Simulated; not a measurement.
# Pt3Sc, r2SCAN: a self-consistent calculation at fixed positions

Program: an electronic-structure code (development build), plane waves with its own PAW datasets. The cell is a known structure type with other elements put in, at an estimated volume. It was generated, and needn't be a real material.

## Input

Lengths are in Å, energies in eV and positions fractional. Keys for the starting density, mixing and convergence are left out.

```yaml
crystal:
  lattice:
    - [4.042809, 0.0, 0.0]
    - [0.0, 4.042809, 0.0]
    - [0.0, 0.0, 4.042809]
  atoms:
    - { symbol: Pt, position: [0.0, 0.5, 0.5] }
    - { symbol: Pt, position: [0.5, 0.0, 0.5] }
    - { symbol: Pt, position: [0.5, 0.5, 0.0] }
    - { symbol: Sc, position: [0.0, 0.0, 0.0] }
kpoints:
  mp_grid: { grid: [5, 5, 5], shift: [0.0, 0.0, 0.0] }
magnetization:
  spin_polarized: false
scf:
  occupations: { method: fermi_dirac }
  lower_state_search: "off"
hamiltonian:
  pseudopotentials: { kind: paw }
  xc: r2scan
basis:
  ecutwfc: 500
```

## Result

- Free energy: -39755.4248 eV per cell, -9938.8562 eV per atom (its zero depends on the PAW datasets)
- Energy extrapolated to zero smearing: -39755.3902 eV per cell
- Valence electrons: 65
- k-points at the start of the run: 10
- Spin: not polarised

Electrons near each atom are the smooth valence density's integral over a sphere (radii in Å: Pt 1.40, Sc 1.40). The spheres may overlap, only waves up to 11 Å⁻¹ are summed, and the values aren't ionic charges.

| Atom | Electrons |
|---|---|
| Pt 1 | 17.04 |
| Pt 2 | 17.04 |
| Pt 3 | 17.04 |
| Sc 4 | 9.64 |

Long-wave Fourier components of the smooth valence density, as its integral over the cell times exp(-iG·r), in electrons:

| h k l | d, Å | Re | Im |
|---|---|---|---|
| 0 0 1 | 4.043 | -5.72 | 0.00 |
| 0 1 0 | 4.043 | -5.72 | 0.00 |
| 1 0 0 | 4.043 | -5.72 | 0.00 |
| 0 1 1 | 2.859 | -4.39 | 0.00 |
| 0 1 -1 | 2.859 | -4.39 | 0.00 |
| 1 0 1 | 2.859 | -4.39 | 0.00 |
| 1 0 -1 | 2.859 | -4.39 | 0.00 |
| 1 1 0 | 2.859 | -4.39 | 0.00 |
| 1 -1 0 | 2.859 | -4.39 | 0.00 |
| 1 1 1 | 2.334 | 29.2 | 0.00 |
| 1 1 -1 | 2.334 | 29.2 | 0.00 |
| 1 -1 1 | 2.334 | 29.2 | 0.00 |
| 1 -1 -1 | 2.334 | 29.2 | 0.00 |
| 0 0 2 | 2.021 | 23.6 | 0.00 |

This state isn't known to be the ground state.
